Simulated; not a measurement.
# BeO4, HSE06: a self-consistent calculation at fixed positions

Program: an electronic-structure code (development build), plane waves with its own PAW datasets. The system is an isolated atom, molecule or cluster in a periodic box.

## Input

Lengths are in Å, energies in eV and positions fractional. Keys for the starting density, mixing and convergence are left out.

```yaml
crystal:
  lattice:
    - [9.112835, 0.0, 0.0]
    - [0.0, 9.223541, 0.0]
    - [0.0, 0.0, 9.381393]
  atoms:
    - { symbol: Be, position: [0.484227332, 0.471503738, 0.511182332] }
    - { symbol: O, position: [0.411758227, 0.404199127, 0.617650995] }
    - { symbol: O, position: [0.606383087, 0.38889251, 0.477124961] }
    - { symbol: O, position: [0.523203545, 0.61110749, 0.533946335] }
    - { symbol: O, position: [0.393616913, 0.465327339, 0.382349005] }
kpoints:
  mp_grid: { grid: [1, 1, 1], shift: [0, 0, 0] }
magnetization:
  spin_polarized: false
scf:
  occupations: { method: fermi_dirac }
hamiltonian:
  pseudopotentials: { kind: paw }
  xc: hse06
basis:
  ecutwfc: 420
```

## Result

- Free energy: -2341.4327 eV per cell, -468.2865 eV per atom (its zero depends on the PAW datasets)
- Valence electrons: 26
- k-points at the start of the run: 1
- Spin: not polarised

Electrons near each atom are the smooth valence density's integral over a sphere (radii in Å: Be 1.31, O 0.95). The spheres may overlap, only waves up to 11 Å⁻¹ are summed, and the values aren't ionic charges.

| Atom | Electrons |
|---|---|
| Be 1 | 9.02 |
| O 2 | 5.36 |
| O 3 | 5.32 |
| O 4 | 5.36 |
| O 5 | 5.27 |

Long-wave Fourier components of the smooth valence density, as its integral over the cell times exp(-iG·r), in electrons:

| h k l | d, Å | Re | Im |
|---|---|---|---|
| 0 0 1 | 9.381 | -21.6 | 0.53 |
| 0 1 0 | 9.223 | -20.9 | -4.84 |
| 1 0 0 | 9.113 | -21.4 | -2.38 |
| 0 1 1 | 6.577 | 17.3 | 3.70 |
| 0 1 -1 | 6.577 | 17.2 | 3.33 |
| 1 0 1 | 6.537 | 17.9 | -0.30 |
| 1 0 -1 | 6.537 | 17.9 | 1.53 |
| 1 1 0 | 6.482 | 16.4 | 5.82 |
| 1 -1 0 | 6.482 | 17.9 | -0.44 |
| 1 1 1 | 5.333 | -13.8 | -4.04 |
| 1 1 -1 | 5.333 | -14.5 | -2.47 |
| 1 -1 1 | 5.333 | -14.0 | 2.29 |
| 1 -1 -1 | 5.333 | -14.8 | -0.32 |
| 0 0 2 | 4.691 | 11.9 | -0.88 |

A later search on this cell and these settings reached a state 66 meV per atom lower, so the state above isn't the ground state.
